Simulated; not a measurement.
# RuAl, PBE: a self-consistent calculation at fixed positions

Program: an electronic-structure code (development build), plane waves with its own PAW datasets. The cell matches entry 1527371 of the Crystallography Open Database, at 1.042 times its volume per atom.

## Input

Lengths are in Å, energies in eV and positions fractional. Keys for the starting density, mixing and convergence are left out.

```yaml
crystal:
  lattice:
    - [3.032703, 0.0, 0.0]
    - [0.0, 3.032703, 0.0]
    - [0.0, 0.0, 3.032703]
  atoms:
    - { symbol: Ru, position: [0.5, 0.5, 0.5] }
    - { symbol: Al, position: [0.0, 0.0, 0.0] }
kpoints:
  mp_grid: { grid: [6, 6, 6], shift: [0.5, 0.5, 0.5] }
magnetization:
  spin_polarized: false
scf:
  occupations: { method: fermi_dirac }
  lower_state_search: "off"
hamiltonian:
  pseudopotentials: { kind: paw }
  xc: pbe
basis:
  ecutwfc: 420
```

## Result

- Free energy: -6417.4866 eV per cell, -3208.7433 eV per atom (its zero depends on the PAW datasets)
- Energy extrapolated to zero smearing: -6417.4592 eV per cell
- Valence electrons: 19
- k-points at the start of the run: 10
- Spin: not polarised

Electrons near each atom are the smooth valence density's integral over a sphere (radii in Å: Ru 1.40, Al 1.40). The spheres may overlap, only waves up to 11 Å⁻¹ are summed, and the values aren't ionic charges.

| Atom | Electrons |
|---|---|
| Ru 1 | 15.30 |
| Al 2 | 2.54 |

Long-wave Fourier components of the smooth valence density, as its integral over the cell times exp(-iG·r), in electrons:

| h k l | d, Å | Re | Im |
|---|---|---|---|
| 0 0 1 | 3.033 | -9.22 | 0.00 |
| 0 1 0 | 3.033 | -9.22 | 0.00 |
| 1 0 0 | 3.033 | -9.22 | 0.00 |
| 0 1 1 | 2.144 | 6.35 | 0.00 |
| 0 1 -1 | 2.144 | 6.35 | 0.00 |
| 1 0 1 | 2.144 | 6.35 | 0.00 |
| 1 0 -1 | 2.144 | 6.35 | 0.00 |
| 1 1 0 | 2.144 | 6.35 | 0.00 |
| 1 -1 0 | 2.144 | 6.35 | 0.00 |
| 1 1 1 | 1.751 | -4.69 | 0.00 |
| 1 1 -1 | 1.751 | -4.69 | 0.00 |
| 1 -1 1 | 1.751 | -4.69 | 0.00 |
| 1 -1 -1 | 1.751 | -4.69 | 0.00 |
| 0 0 2 | 1.516 | 3.01 | 0.00 |

This state isn't known to be the ground state.
